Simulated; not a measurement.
# Pb4Hf2Se6, a composed functional: a self-consistent calculation at fixed positions

Program: an electronic-structure code (development build), plane waves with its own PAW datasets. The cell is a known structure type with other elements put in, at an estimated volume, with no exact symmetry. It was generated, and needn't be a real material.

## Input

Lengths are in Å, energies in eV and positions fractional. Keys for the starting density, mixing and convergence are left out.

```yaml
crystal:
  lattice:
    - [7.93822456, -0.04036633, -0.13360734]
    - [-0.01921305, 3.88677078, -0.04324163]
    - [-1.51069179, -0.11054787, 10.40265094]
  atoms:
    - { symbol: Pb, position: [0.065976, 0.314573, 0.643079] }
    - { symbol: Pb, position: [0.959041, 0.749412, 0.340976] }
    - { symbol: Pb, position: [0.747265, 0.219024, 0.00053] }
    - { symbol: Pb, position: [0.244188, 0.731791, 0.990652] }
    - { symbol: Hf, position: [0.410114, 0.264223, 0.343372] }
    - { symbol: Hf, position: [0.575454, 0.73652, 0.651898] }
    - { symbol: Se, position: [0.119462, 0.153655, 0.19111] }
    - { symbol: Se, position: [0.882219, 0.749577, 0.832162] }
    - { symbol: Se, position: [0.475908, 0.314212, 0.787377] }
    - { symbol: Se, position: [0.564954, 0.749634, 0.210487] }
    - { symbol: Se, position: [0.685245, 0.285959, 0.507102] }
    - { symbol: Se, position: [0.300739, 0.742343, 0.504124] }
kpoints:
  mp_grid: { grid: [3, 5, 2], shift: [0.5, 0.0, 0.0] }
magnetization:
  spin_polarized: false
scf:
  occupations: { method: fermi_dirac }
  lower_state_search: "off"
hamiltonian:
  pseudopotentials: { kind: paw }
  xc: { exchange: slater, correlation: pbe }
basis:
  ecutwfc: 420
```

## Result

- Free energy: -108884.7555 eV per cell, -9073.7296 eV per atom (its zero depends on the PAW datasets)
- Energy extrapolated to zero smearing: -108884.6437 eV per cell
- Valence electrons: 204
- k-points at the start of the run: 16
- Spin: not polarised

Electrons near each atom are the smooth valence density's integral over a sphere (radii in Å: Pb 1.40, Hf 1.40, Se 1.40). The spheres may overlap, only waves up to 11 Å⁻¹ are summed, and the values aren't ionic charges.

| Atom | Electrons |
|---|---|
| Pb 1 | 11.83 |
| Pb 2 | 11.93 |
| Pb 3 | 11.87 |
| Pb 4 | 11.84 |
| Hf 5 | 23.92 |
| Hf 6 | 24.14 |
| Se 7 | 15.01 |
| Se 8 | 14.90 |
| Se 9 | 15.13 |
| Se 10 | 14.91 |
| Se 11 | 15.16 |
| Se 12 | 15.18 |

Long-wave Fourier components of the smooth valence density, as its integral over the cell times exp(-iG·r), in electrons:

| h k l | d, Å | Re | Im |
|---|---|---|---|
| 0 0 1 | 10.374 | -27.5 | -0.28 |
| 1 0 0 | 7.836 | -35.3 | -0.62 |
| 1 0 -1 | 6.800 | 45.7 | 8.42 |
| 1 0 1 | 5.819 | 0.72 | 1.05 |
| 0 0 2 | 5.187 | -15.4 | 0.32 |
| 1 0 -2 | 4.685 | 3.55 | -3.84 |
| 1 0 2 | 4.037 | 12.3 | 3.48 |
| 2 0 0 | 3.918 | 20.0 | -8.55 |
| 0 1 0 | 3.886 | -7.76 | 4.38 |
| 2 0 -1 | 3.877 | -16.7 | -0.75 |
| 0 1 -1 | 3.666 | 25.1 | 16.3 |
| 0 1 1 | 3.612 | -6.11 | -11.5 |
| 1 -1 0 | 3.500 | 16.9 | -4.83 |
| 2 0 1 | 3.485 | -10.2 | 4.76 |

This state isn't known to be the ground state.
